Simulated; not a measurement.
# Tm2As4Cu2, PBE: a self-consistent calculation at fixed positions

Program: an electronic-structure code (development build), plane waves with its own PAW datasets. The cell is disordered. It was generated, and needn't be a real material.

## Input

Lengths are in Å, energies in eV and positions fractional. Keys for the starting density, mixing and convergence are left out.

```yaml
crystal:
  lattice:
    - [5.482008, -0.027367, -0.649144]
    - [-0.792197, 4.421227, 0.39068]
    - [0.204254, -0.010972, 6.511257]
  atoms:
    - { symbol: Tm, position: [0.569307, 0.582326, 0.928021] }
    - { symbol: Tm, position: [0.667677, 0.14674, 0.573696] }
    - { symbol: As, position: [0.445403, 0.026368, 0.170755] }
    - { symbol: As, position: [0.898877, 0.148595, 0.028697] }
    - { symbol: As, position: [0.09233, 0.68099, 0.028153] }
    - { symbol: As, position: [0.342798, 0.470337, 0.314104] }
    - { symbol: Cu, position: [0.141428, 0.569779, 0.627434] }
    - { symbol: Cu, position: [0.839866, 0.716464, 0.327954] }
kpoints:
  mp_grid: { grid: [4, 4, 3], shift: [0.0, 0.0, 0.5] }
magnetization:
  spin_polarized: false
scf:
  occupations: { method: fermi_dirac }
  lower_state_search: "off"
hamiltonian:
  pseudopotentials: { kind: paw }
  xc: pbe
basis:
  ecutwfc: 420
```

## Result

- Free energy: -58496.1513 eV per cell, -7312.0189 eV per atom (its zero depends on the PAW datasets)
- Energy extrapolated to zero smearing: -58495.7976 eV per cell
- Valence electrons: 144
- k-points at the start of the run: 26
- Spin: not polarised

Electrons near each atom are the smooth valence density's integral over a sphere (radii in Å: Tm 1.40, As 1.40, Cu 1.40). The spheres may overlap, only waves up to 11 Å⁻¹ are summed, and the values aren't ionic charges.

| Atom | Electrons |
|---|---|
| Tm 1 | 21.09 |
| Tm 2 | 20.91 |
| As 3 | 14.36 |
| As 4 | 14.24 |
| As 5 | 14.41 |
| As 6 | 14.25 |
| Cu 7 | 18.35 |
| Cu 8 | 18.51 |

Long-wave Fourier components of the smooth valence density, as its integral over the cell times exp(-iG·r), in electrons:

| h k l | d, Å | Re | Im |
|---|---|---|---|
| 0 0 1 | 6.477 | 7.18 | -13.8 |
| 1 0 0 | 5.406 | -5.79 | 12.3 |
| 0 1 0 | 4.418 | -21.4 | 14.6 |
| 1 0 -1 | 4.308 | 0.10 | -3.34 |
| 1 0 1 | 4.009 | -3.40 | -1.57 |
| 1 -1 0 | 3.778 | -14.5 | 7.52 |
| 0 1 1 | 3.764 | 7.84 | 0.19 |
| 0 1 -1 | 3.545 | -7.70 | 18.3 |
| 1 -1 -1 | 3.425 | 30.5 | 16.0 |
| 0 0 2 | 3.238 | 18.1 | -11.3 |
| 1 1 0 | 3.149 | 3.46 | 36.2 |
| 1 -1 1 | 3.123 | 5.34 | -16.9 |
| 1 0 -2 | 2.872 | 18.0 | 22.9 |
| 1 1 1 | 2.836 | 17.2 | -14.4 |

This state isn't known to be the ground state.
